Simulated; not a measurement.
# Ti2Ge2Pr2, PBE: a self-consistent calculation at fixed positions

Program: an electronic-structure code (development build), plane waves with its own PAW datasets. The cell is a known structure type with other elements put in, then strained and with its atoms displaced. It was generated, and needn't be a real material.

## Input

Lengths are in Å, energies in eV and positions fractional. Keys for the starting density, mixing and convergence are left out.

```yaml
crystal:
  lattice:
    - [3.927423, 0.120385, 0.092474]
    - [0.120385, 4.292872, 0.045517]
    - [0.176307, 0.086782, 7.796136]
  atoms:
    - { symbol: Ti, position: [0.735763, 0.225311, 0.004233] }
    - { symbol: Ti, position: [0.271661, 0.742049, 0.006056] }
    - { symbol: Ge, position: [0.221701, 0.281848, 0.218558] }
    - { symbol: Ge, position: [0.779652, 0.777861, 0.771994] }
    - { symbol: Pr, position: [0.234048, 0.237977, 0.648453] }
    - { symbol: Pr, position: [0.737201, 0.749196, 0.34848] }
kpoints:
  mp_grid: { grid: [5, 4, 3], shift: [0.5, 0.5, 0.5] }
magnetization:
  spin_polarized: false
scf:
  occupations: { method: fermi_dirac }
  lower_state_search: "off"
hamiltonian:
  pseudopotentials: { kind: paw }
  xc: pbe
basis:
  ecutwfc: 420
```

## Result

- Free energy: -27460.6383 eV per cell, -4576.7730 eV per atom (its zero depends on the PAW datasets)
- Energy extrapolated to zero smearing: -27460.1755 eV per cell
- Valence electrons: 78
- k-points at the start of the run: 30
- Spin: not polarised

Electrons near each atom are the smooth valence density's integral over a sphere (radii in Å: Ti 1.40, Ge 1.40, Pr 1.40). The spheres may overlap, only waves up to 11 Å⁻¹ are summed, and the values aren't ionic charges.

| Atom | Electrons |
|---|---|
| Ti 1 | 10.96 |
| Ti 2 | 10.95 |
| Ge 3 | 13.23 |
| Ge 4 | 13.17 |
| Pr 5 | 10.44 |
| Pr 6 | 10.48 |

Long-wave Fourier components of the smooth valence density, as its integral over the cell times exp(-iG·r), in electrons:

| h k l | d, Å | Re | Im |
|---|---|---|---|
| 0 0 1 | 7.789 | 13.2 | -0.71 |
| 0 1 0 | 4.287 | 1.28 | 0.19 |
| 1 0 0 | 3.920 | 2.25 | 0.06 |
| 0 0 2 | 3.894 | -8.31 | -2.49 |
| 0 1 1 | 3.787 | -8.72 | 4.11 |
| 0 1 -1 | 3.724 | 9.61 | -4.92 |
| 1 0 1 | 3.567 | -10.8 | 0.72 |
| 1 0 -1 | 3.439 | 8.27 | -1.61 |
| 1 1 0 | 2.980 | -15.4 | 3.38 |
| 0 1 2 | 2.911 | -15.2 | 0.21 |
| 0 1 -2 | 2.855 | 16.4 | -1.29 |
| 1 1 1 | 2.829 | 13.8 | 2.55 |
| 1 0 2 | 2.827 | -20.5 | -1.42 |
| 1 -1 0 | 2.813 | 14.5 | 5.59 |

This state isn't known to be the ground state.
